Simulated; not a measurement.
# Cr6Ga2, r2SCAN: a self-consistent calculation at fixed positions

Program: an electronic-structure code (development build), plane waves with its own PAW datasets. The cell matches entry 1524415 of the Crystallography Open Database, at 1.017 times its volume per atom.

## Input

Lengths are in Å, energies in eV and positions fractional. Keys for the starting density, mixing and convergence are left out.

```yaml
crystal:
  lattice:
    - [4.678118, 0.0, 0.0]
    - [0.0, 4.678118, 0.0]
    - [0.0, 0.0, 4.678118]
  atoms:
    - { symbol: Cr, position: [0.25, 0.0, 0.5] }
    - { symbol: Cr, position: [0.5, 0.75, 0.0] }
    - { symbol: Cr, position: [0.75, 0.0, 0.5] }
    - { symbol: Cr, position: [0.5, 0.25, 0.0] }
    - { symbol: Cr, position: [0.0, 0.5, 0.75] }
    - { symbol: Cr, position: [0.0, 0.5, 0.25] }
    - { symbol: Ga, position: [0.0, 0.0, 0.0] }
    - { symbol: Ga, position: [0.5, 0.5, 0.5] }
kpoints:
  mp_grid: { grid: [4, 4, 4], shift: [0.5, 0.5, 0.5] }
magnetization:
  spin_polarized: false
scf:
  occupations: { method: fermi_dirac, width: 0.0428 }
  lower_state_search: "off"
hamiltonian:
  pseudopotentials: { kind: paw }
  xc: r2scan
basis:
  ecutwfc: 500
```

## Result

- Free energy: -27875.2168 eV per cell, -3484.4021 eV per atom (its zero depends on the PAW datasets)
- Energy extrapolated to zero smearing: -27875.1940 eV per cell
- Valence electrons: 110
- k-points at the start of the run: 4
- Spin: not polarised

Electrons near each atom are the smooth valence density's integral over a sphere (radii in Å: Cr 1.40, Ga 1.40). The spheres may overlap, only waves up to 11 Å⁻¹ are summed, and the values aren't ionic charges.

| Atom | Electrons |
|---|---|
| Cr 1 | 13.67 |
| Cr 2 | 13.67 |
| Cr 3 | 13.67 |
| Cr 4 | 13.67 |
| Cr 5 | 13.67 |
| Cr 6 | 13.67 |
| Ga 7 | 12.63 |
| Ga 8 | 12.63 |

Long-wave Fourier components of the smooth valence density, as its integral over the cell times exp(-iG·r), in electrons:

| h k l | d, Å | Re | Im |
|---|---|---|---|
| 0 1 1 | 3.308 | -0.80 | 0.00 |
| 0 1 -1 | 3.308 | -0.80 | 0.00 |
| 1 0 1 | 3.308 | -0.80 | 0.00 |
| 1 0 -1 | 3.308 | -0.80 | 0.00 |
| 1 1 0 | 3.308 | -0.80 | 0.00 |
| 1 -1 0 | 3.308 | -0.80 | 0.00 |
| 0 0 2 | 2.339 | 31.0 | 0.00 |
| 0 2 0 | 2.339 | 31.0 | 0.00 |
| 2 0 0 | 2.339 | 31.0 | 0.00 |
| 0 1 2 | 2.092 | 27.4 | 0.00 |
| 0 1 -2 | 2.092 | 27.4 | 0.00 |
| 0 2 1 | 2.092 | -27.4 | 0.00 |
| 0 2 -1 | 2.092 | -27.4 | 0.00 |
| 1 0 2 | 2.092 | -27.4 | 0.00 |

This state isn't known to be the ground state.
